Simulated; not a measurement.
# ScGa2, PBEsol: a self-consistent calculation at fixed positions

Program: an electronic-structure code (development build), plane waves with its own PAW datasets. The cell is a known structure type with other elements put in, at an estimated volume. It was generated, and needn't be a real material.

## Input

Lengths are in Å, energies in eV and positions fractional. Keys for the starting density, mixing and convergence are left out.

```yaml
crystal:
  lattice:
    - [2.159697, 3.740702, 0.0]
    - [-2.159697, 3.740702, 0.0]
    - [0.0, 0.0, 3.565557]
  atoms:
    - { symbol: Sc, position: [0.0, 0.0, 0.0] }
    - { symbol: Ga, position: [0.3333, 0.3334, 0.5] }
    - { symbol: Ga, position: [0.6666, 0.6667, 0.5] }
kpoints:
  mp_grid: { grid: [5, 5, 5], shift: [0.0, 0.0, 0.5] }
magnetization:
  spin_polarized: false
scf:
  occupations: { method: fermi_dirac }
  lower_state_search: "off"
hamiltonian:
  pseudopotentials: { kind: paw }
  xc: pbesol
basis:
  ecutwfc: 420
```

## Result

- Free energy: -9599.4025 eV per cell, -3199.8008 eV per atom (its zero depends on the PAW datasets)
- Energy extrapolated to zero smearing: -9599.3681 eV per cell
- Valence electrons: 37
- k-points at the start of the run: 27
- Spin: not polarised

Electrons near each atom are the smooth valence density's integral over a sphere (radii in Å: Sc 1.40, Ga 1.40). The spheres may overlap, only waves up to 11 Å⁻¹ are summed, and the values aren't ionic charges.

| Atom | Electrons |
|---|---|
| Sc 1 | 9.45 |
| Ga 2 | 12.19 |
| Ga 3 | 12.19 |

Long-wave Fourier components of the smooth valence density, as the integral over the cell of the density times exp(-iG·r), in electrons:

| h k l | d, Å | Re | Im |
|---|---|---|---|
| 1 0 0 | 3.741 | -2.71 | 0.00 |
| 0 1 0 | 3.741 | -2.71 | 0.00 |
| 1 1 0 | 3.741 | -2.70 | 0.00 |
| 0 0 1 | 3.566 | -12.6 | 0.00 |
| 1 0 1 | 2.581 | 13.7 | 0.00 |
| 1 0 -1 | 2.581 | 13.7 | 0.00 |
| 0 1 1 | 2.581 | 13.7 | 0.00 |
| 0 1 -1 | 2.581 | 13.7 | 0.00 |
| 1 1 1 | 2.581 | 13.7 | 0.00 |
| 1 1 -1 | 2.581 | 13.7 | 0.00 |
| 1 -1 0 | 2.160 | 19.1 | 0.01 |
| 1 2 0 | 2.160 | 19.1 | 0.00 |
| 2 1 0 | 2.160 | 19.1 | 0.00 |
| 2 0 0 | 1.870 | -2.72 | 0.00 |

This state isn't known to be the ground state.
